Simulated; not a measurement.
# I6P2, PBE: a self-consistent calculation at fixed positions

Program: an electronic-structure code (development build), plane waves with its own PAW datasets. The cell is a known structure type with other elements put in, then strained and with its atoms displaced. It was generated, and needn't be a real material.

## Input

Lengths are in Å, energies in eV and positions fractional. Keys for the starting density, mixing and convergence are left out.

```yaml
crystal:
  lattice:
    - [4.106756, 0.063813, -0.102626]
    - [1.950134, -6.81249, 0.052304]
    - [0.2371, 0.147964, -9.791639]
  atoms:
    - { symbol: I, position: [0.368832, 0.286127, 0.930809] }
    - { symbol: I, position: [0.640443, 0.709991, 0.432729] }
    - { symbol: I, position: [0.647154, 0.71218, 0.061032] }
    - { symbol: I, position: [0.346832, 0.283543, 0.575553] }
    - { symbol: I, position: [0.070679, 0.841496, 0.750101] }
    - { symbol: I, position: [0.924517, 0.158838, 0.248224] }
    - { symbol: P, position: [0.755947, 0.505563, 0.75582] }
    - { symbol: P, position: [0.256813, 0.48756, 0.246059] }
kpoints:
  mp_grid: { grid: [5, 3, 2], shift: [0.0, 0.0, 0.0] }
magnetization:
  spin_polarized: false
scf:
  occupations: { method: gaussian, width: 0.0586 }
  lower_state_search: "off"
hamiltonian:
  pseudopotentials: { kind: paw }
  xc: pbe
basis:
  ecutwfc: 420
```

## Result

- Free energy: -46585.8609 eV per cell, -5823.2326 eV per atom (its zero depends on the PAW datasets)
- Energy extrapolated to zero smearing: -46585.8609 eV per cell
- Valence electrons: 112
- k-points at the start of the run: 16
- Spin: not polarised

Electrons near each atom are the smooth valence density's integral over a sphere (radii in Å: I 1.40, P 1.39). The spheres may overlap, only waves up to 11 Å⁻¹ are summed, and the values aren't ionic charges.

| Atom | Electrons |
|---|---|
| I 1 | 14.97 |
| I 2 | 14.96 |
| I 3 | 14.96 |
| I 4 | 14.98 |
| I 5 | 14.97 |
| I 6 | 14.97 |
| P 7 | 3.72 |
| P 8 | 3.70 |

Long-wave Fourier components of the smooth valence density, as its integral over the cell times exp(-iG·r), in electrons:

| h k l | d, Å | Re | Im |
|---|---|---|---|
| 0 0 1 | 9.780 | 0.98 | 1.51 |
| 0 1 0 | 6.840 | -5.38 | -0.35 |
| 0 1 -1 | 5.683 | 1.05 | -0.09 |
| 0 1 1 | 5.530 | -1.54 | -0.04 |
| 0 0 2 | 4.890 | 2.02 | -0.14 |
| 0 1 -2 | 4.034 | -14.3 | 2.42 |
| 1 0 0 | 3.961 | -8.54 | 0.53 |
| 0 1 2 | 3.924 | -17.1 | 1.39 |
| 1 1 0 | 3.897 | -9.38 | 0.01 |
| 1 0 1 | 3.744 | 20.4 | 0.89 |
| 1 1 1 | 3.668 | -22.1 | 0.25 |
| 1 0 -1 | 3.603 | -21.8 | 1.63 |
| 1 1 -1 | 3.574 | 23.2 | 2.34 |
| 0 2 0 | 3.420 | -45.0 | -0.82 |

This state isn't known to be the ground state.
